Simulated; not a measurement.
# Fe9Ho3, r2SCAN: a self-consistent calculation at fixed positions

Program: an electronic-structure code (development build), plane waves with its own PAW datasets. The cell matches entry 1525292 of the Crystallography Open Database, at 0.992 times its volume per atom.

## Input

Lengths are in Å, energies in eV and positions fractional. Keys for the starting density, mixing and convergence are left out.

```yaml
crystal:
  lattice:
    - [2.54835331, 1.47129253, 8.15539884]
    - [-2.54835331, 1.47129253, 8.15539884]
    - [0.0, -2.94258506, 8.15539884]
  atoms:
    - { symbol: Fe, position: [0.5, 0.5, 0.5] }
    - { symbol: Fe, position: [0.579, 0.079, 0.579] }
    - { symbol: Fe, position: [0.579, 0.579, 0.079] }
    - { symbol: Fe, position: [0.079, 0.579, 0.579] }
    - { symbol: Fe, position: [0.421, 0.921, 0.421] }
    - { symbol: Fe, position: [0.921, 0.421, 0.421] }
    - { symbol: Fe, position: [0.421, 0.421, 0.921] }
    - { symbol: Ho, position: [0.0, 0.0, 0.0] }
    - { symbol: Ho, position: [0.143, 0.143, 0.143] }
    - { symbol: Ho, position: [0.857, 0.857, 0.857] }
    - { symbol: Fe, position: [0.333, 0.333, 0.333] }
    - { symbol: Fe, position: [0.667, 0.667, 0.667] }
kpoints:
  mp_grid: { grid: [4, 4, 4], shift: [0.5, 0.5, 0.5] }
magnetization:
  spin_polarized: false
scf:
  occupations: { method: methfessel_paxton, width: 0.1146 }
hamiltonian:
  pseudopotentials: { kind: paw }
  xc: r2scan
basis:
  ecutwfc: 500
```

## Result

- Free energy: -74347.5310 eV per cell, -6195.6276 eV per atom (its zero depends on the PAW datasets)
- Energy extrapolated to zero smearing: -74347.5202 eV per cell
- Valence electrons: 207
- k-points at the start of the run: 32 (the crystal's symmetry wasn't imposed)
- Spin: not polarised

Electrons near each atom are the smooth valence density's integral over a sphere (radii in Å: Fe 1.40, Ho 1.40). The spheres may overlap, only waves up to 11 Å⁻¹ are summed, and the values aren't ionic charges.

| Atom | Electrons |
|---|---|
| Fe 1 | 15.73 |
| Fe 2 | 15.84 |
| Fe 3 | 15.84 |
| Fe 4 | 15.84 |
| Fe 5 | 15.84 |
| Fe 6 | 15.84 |
| Fe 7 | 15.84 |
| Ho 8 | 18.94 |
| Ho 9 | 19.02 |
| Ho 10 | 19.02 |
| Fe 11 | 15.92 |
| Fe 12 | 15.92 |

Long-wave Fourier components of the smooth valence density, as its integral over the cell times exp(-iG·r), in electrons:

| h k l | d, Å | Re | Im |
|---|---|---|---|
| 1 1 1 | 8.155 | 6.94 | 0.00 |
| 0 0 1 | 4.344 | -13.5 | 0.00 |
| 0 1 0 | 4.344 | -13.5 | 0.00 |
| 1 0 0 | 4.344 | -13.5 | 0.00 |
| 1 1 0 | 4.152 | -5.67 | 0.00 |
| 0 1 1 | 4.152 | -5.67 | 0.00 |
| 1 0 1 | 4.152 | -5.67 | 0.00 |
| 2 2 2 | 4.078 | -2.26 | 0.00 |
| 1 1 2 | 3.579 | -1.74 | 0.00 |
| 1 2 1 | 3.579 | -1.74 | 0.00 |
| 2 1 1 | 3.579 | -1.74 | 0.00 |
| 2 2 1 | 3.277 | 2.79 | 0.00 |
| 2 1 2 | 3.277 | 2.79 | 0.00 |
| 1 2 2 | 3.277 | 2.79 | 0.00 |

This state isn't known to be the ground state.
